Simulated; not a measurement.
# Cs2Ag5CdSe4, a composed functional: a self-consistent calculation at fixed positions

Program: an electronic-structure code (development build), plane waves with its own PAW datasets. The cell is a crystal's, with a point defect. It was generated, and needn't be a real material.

## Input

Lengths are in Å, energies in eV and positions fractional. Keys for the starting density, mixing and convergence are left out.

```yaml
crystal:
  lattice:
    - [0.031225, 4.397345, 0.029316]
    - [8.364016, -2.139816, 0.012308]
    - [3.473953, -0.030845, -8.312774]
  atoms:
    - { symbol: Cs, position: [0.160443, 0.28447, 0.958957] }
    - { symbol: Cs, position: [0.783729, 0.696517, 0.068762] }
    - { symbol: Ag, position: [0.588408, 0.192201, 0.367634] }
    - { symbol: Cd, position: [0.405603, 0.819622, 0.619546] }
    - { symbol: Se, position: [0.525975, 0.03059, 0.778237] }
    - { symbol: Se, position: [0.52462, 0.980589, 0.23666] }
    - { symbol: Ag, position: [0.070114, 0.115397, 0.604508] }
    - { symbol: Ag, position: [0.965461, 0.912207, 0.380721] }
    - { symbol: Se, position: [0.151091, 0.405119, 0.312411] }
    - { symbol: Se, position: [0.820405, 0.609003, 0.673799] }
    - { symbol: Ag, position: [0.676834, 0.379234, 0.555629] }
    - { symbol: Ag, position: [0.31336, 0.625978, 0.424486] }
kpoints:
  mp_grid: { grid: [4, 3, 2], shift: [0.0, 0.0, 0.5] }
magnetization:
  spin_polarized: false
scf:
  occupations: { method: fermi_dirac }
  lower_state_search: "off"
hamiltonian:
  pseudopotentials: { kind: paw }
  xc: { exchange: r2scan, correlation: pbe }
basis:
  ecutwfc: 500
```

## Result

- Free energy: -79572.7901 eV per cell, -6631.0658 eV per atom (its zero depends on the PAW datasets)
- Energy extrapolated to zero smearing: -79572.7399 eV per cell
- Valence electrons: 197
- k-points at the start of the run: 12
- Spin: not polarised

Electrons near each atom are the smooth valence density's integral over a sphere (radii in Å: Cs 1.40, Ag 1.40, Cd 1.40, Se 1.40). The spheres may overlap, only waves up to 11 Å⁻¹ are summed, and the values aren't ionic charges.

| Atom | Electrons |
|---|---|
| Cs 1 | 6.72 |
| Cs 2 | 6.72 |
| Ag 3 | 18.14 |
| Cd 4 | 18.73 |
| Se 5 | 15.10 |
| Se 6 | 15.26 |
| Ag 7 | 18.07 |
| Ag 8 | 18.17 |
| Se 9 | 15.17 |
| Se 10 | 15.10 |
| Ag 11 | 18.07 |
| Ag 12 | 18.12 |

Long-wave Fourier components of the smooth valence density, as its integral over the cell times exp(-iG·r), in electrons:

| h k l | d, Å | Re | Im |
|---|---|---|---|
| 0 0 1 | 8.323 | -80.4 | -5.68 |
| 0 1 0 | 7.741 | 18.9 | -2.00 |
| 0 1 1 | 7.209 | -5.22 | 0.73 |
| 0 1 -1 | 4.822 | 9.54 | -1.51 |
| 0 1 2 | 4.443 | -9.83 | 1.24 |
| 1 0 0 | 4.250 | -19.2 | 1.43 |
| 1 -1 0 | 4.210 | -22.2 | 2.23 |
| 0 2 1 | 4.173 | 19.5 | -5.14 |
| 0 0 2 | 4.162 | -9.21 | 1.80 |
| 1 -1 -1 | 3.946 | -10.3 | 1.91 |
| 1 0 1 | 3.935 | -7.34 | 0.54 |
| 0 2 0 | 3.870 | 11.7 | -2.62 |
| 1 0 -1 | 3.651 | 12.2 | 5.24 |
| 0 2 2 | 3.604 | -33.6 | 8.48 |

This state isn't known to be the ground state.
